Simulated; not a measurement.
# I4Sc2, PBE: a self-consistent calculation at fixed positions

Program: an electronic-structure code (development build), plane waves with its own PAW datasets. The cell is a known structure type with other elements put in, at an estimated volume. It was generated, and needn't be a real material.

## Input

Lengths are in Å, energies in eV and positions fractional. Keys for the starting density, mixing and convergence are left out.

```yaml
crystal:
  lattice:
    - [0.0, 0.0, 6.212767]
    - [6.202473, 0.0, 0.0]
    - [3.101236, 5.824662, -3.106384]
  atoms:
    - { symbol: I, position: [0.11811, 0.1032, 0.23622] }
    - { symbol: I, position: [0.88189, 0.8968, 0.76378] }
    - { symbol: I, position: [0.38189, 0.33942, 0.76378] }
    - { symbol: I, position: [0.61811, 0.66058, 0.23622] }
    - { symbol: Sc, position: [0.25, 0.0, 0.0] }
    - { symbol: Sc, position: [0.75, 0.0, 0.0] }
kpoints:
  mp_grid: { grid: [4, 4, 3], shift: [0.0, 0.0, 0.5] }
magnetization:
  spin_polarized: false
scf:
  occupations: { method: fermi_dirac }
  lower_state_search: "off"
hamiltonian:
  pseudopotentials: { kind: paw }
  xc: pbe
basis:
  ecutwfc: 420
```

## Result

- Free energy: -34325.4004 eV per cell, -5720.9001 eV per atom (its zero depends on the PAW datasets)
- Energy extrapolated to zero smearing: -34325.3210 eV per cell
- Valence electrons: 90
- k-points at the start of the run: 26
- Spin: not polarised

Electrons near each atom are the smooth valence density's integral over a sphere (radii in Å: I 1.40, Sc 1.40). The spheres may overlap, only waves up to 11 Å⁻¹ are summed, and the values aren't ionic charges.

| Atom | Electrons |
|---|---|
| I 1 | 15.32 |
| I 2 | 15.32 |
| I 3 | 15.32 |
| I 4 | 15.32 |
| Sc 5 | 10.29 |
| Sc 6 | 10.29 |

Long-wave Fourier components of the smooth valence density, as its integral over the cell times exp(-iG·r), in electrons:

| h k l | d, Å | Re | Im |
|---|---|---|---|
| 0 0 1 | 5.825 | 23.5 | 0.00 |
| 0 1 0 | 5.475 | 25.6 | 0.00 |
| 0 1 1 | 5.475 | 25.6 | 0.00 |
| 1 -1 -2 | 3.506 | -44.9 | 0.00 |
| 1 1 -1 | 3.506 | 44.9 | 0.00 |
| 1 -1 0 | 3.506 | 44.9 | 0.00 |
| 1 1 1 | 3.506 | -44.9 | 0.00 |
| 0 1 2 | 3.291 | 9.14 | 0.00 |
| 0 1 -1 | 3.291 | 9.14 | 0.00 |
| 2 0 -1 | 3.106 | 28.6 | 0.00 |
| 0 2 1 | 3.101 | -25.6 | 0.00 |
| 0 0 2 | 2.912 | -26.2 | 0.00 |
| 2 0 0 | 2.741 | -8.46 | 0.00 |
| 2 0 -2 | 2.741 | -8.46 | 0.00 |

This state isn't known to be the ground state.
